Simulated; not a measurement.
# Se2In2, a composed functional: a self-consistent calculation at fixed positions

Program: an electronic-structure code (development build), plane waves with its own PAW datasets. The cell is strained, with displaced atoms. It was generated, and needn't be a real material.

## Input

Lengths are in Å, energies in eV and positions fractional. Keys for the starting density, mixing and convergence are left out.

```yaml
crystal:
  lattice:
    - [2.021785, 3.46703, 8.7e-05]
    - [-2.015797, 3.463573, -0.010462]
    - [0.020262, -2.32284, 8.48036]
  atoms:
    - { symbol: Se, position: [0.62518, 0.606683, 0.853271] }
    - { symbol: Se, position: [0.795245, 0.870536, 0.476845] }
    - { symbol: In, position: [0.985082, 0.991891, 0.010782] }
    - { symbol: In, position: [0.117898, 0.134082, 0.348908] }
kpoints:
  mp_grid: { grid: [4, 4, 1], shift: [0, 0, 0] }
magnetization:
  spin_polarized: false
scf:
  occupations: { method: gaussian, width: 0.0673 }
hamiltonian:
  pseudopotentials: { kind: paw }
  xc: { preset: r2scan0, exx: 0.217 }
basis:
  ecutwfc: 500
```

## Result

The hybrid ran on the mesh above. Its free energy and density were then corrected to a 5×5×2 mesh, by adding the change that an r2SCAN run showed between the two meshes.

- Free energy: -22180.9407 eV per cell, -5545.2352 eV per atom (its zero depends on the PAW datasets)
- Valence electrons: 58
- k-points at the start of the run: 10
- Spin: not polarised

Electrons near each atom are the smooth valence density's integral over a sphere (radii in Å: Se 1.40, In 1.40). The spheres may overlap, only waves up to 11 Å⁻¹ are summed, and the values aren't ionic charges.

| Atom | Electrons |
|---|---|
| Se 1 | 15.00 |
| Se 2 | 15.13 |
| In 3 | 11.42 |
| In 4 | 11.53 |

Long-wave Fourier components of the smooth valence density, as its integral over the cell times exp(-iG·r), in electrons:

| h k l | d, Å | Re | Im |
|---|---|---|---|
| 0 0 1 | 8.477 | -0.85 | -0.57 |
| 0 0 2 | 4.238 | 15.2 | 23.9 |
| 1 0 0 | 3.460 | 9.66 | 15.0 |
| 0 1 0 | 3.451 | 13.0 | 10.2 |
| 1 1 -1 | 3.435 | 11.0 | -12.7 |
| 0 1 -1 | 3.367 | 1.08 | 13.6 |
| 1 0 -1 | 3.364 | 5.85 | 10.5 |
| 1 1 0 | 3.341 | 3.46 | -8.65 |
| 1 0 1 | 3.064 | -12.3 | -14.0 |
| 0 1 1 | 3.049 | -16.9 | -12.8 |
| 1 1 -2 | 3.046 | -13.3 | 17.2 |
| 0 1 -2 | 2.884 | 18.2 | 10.2 |
| 1 0 -2 | 2.874 | 15.7 | 12.4 |
| 1 1 1 | 2.860 | 17.0 | -8.93 |

This state isn't known to be the ground state.
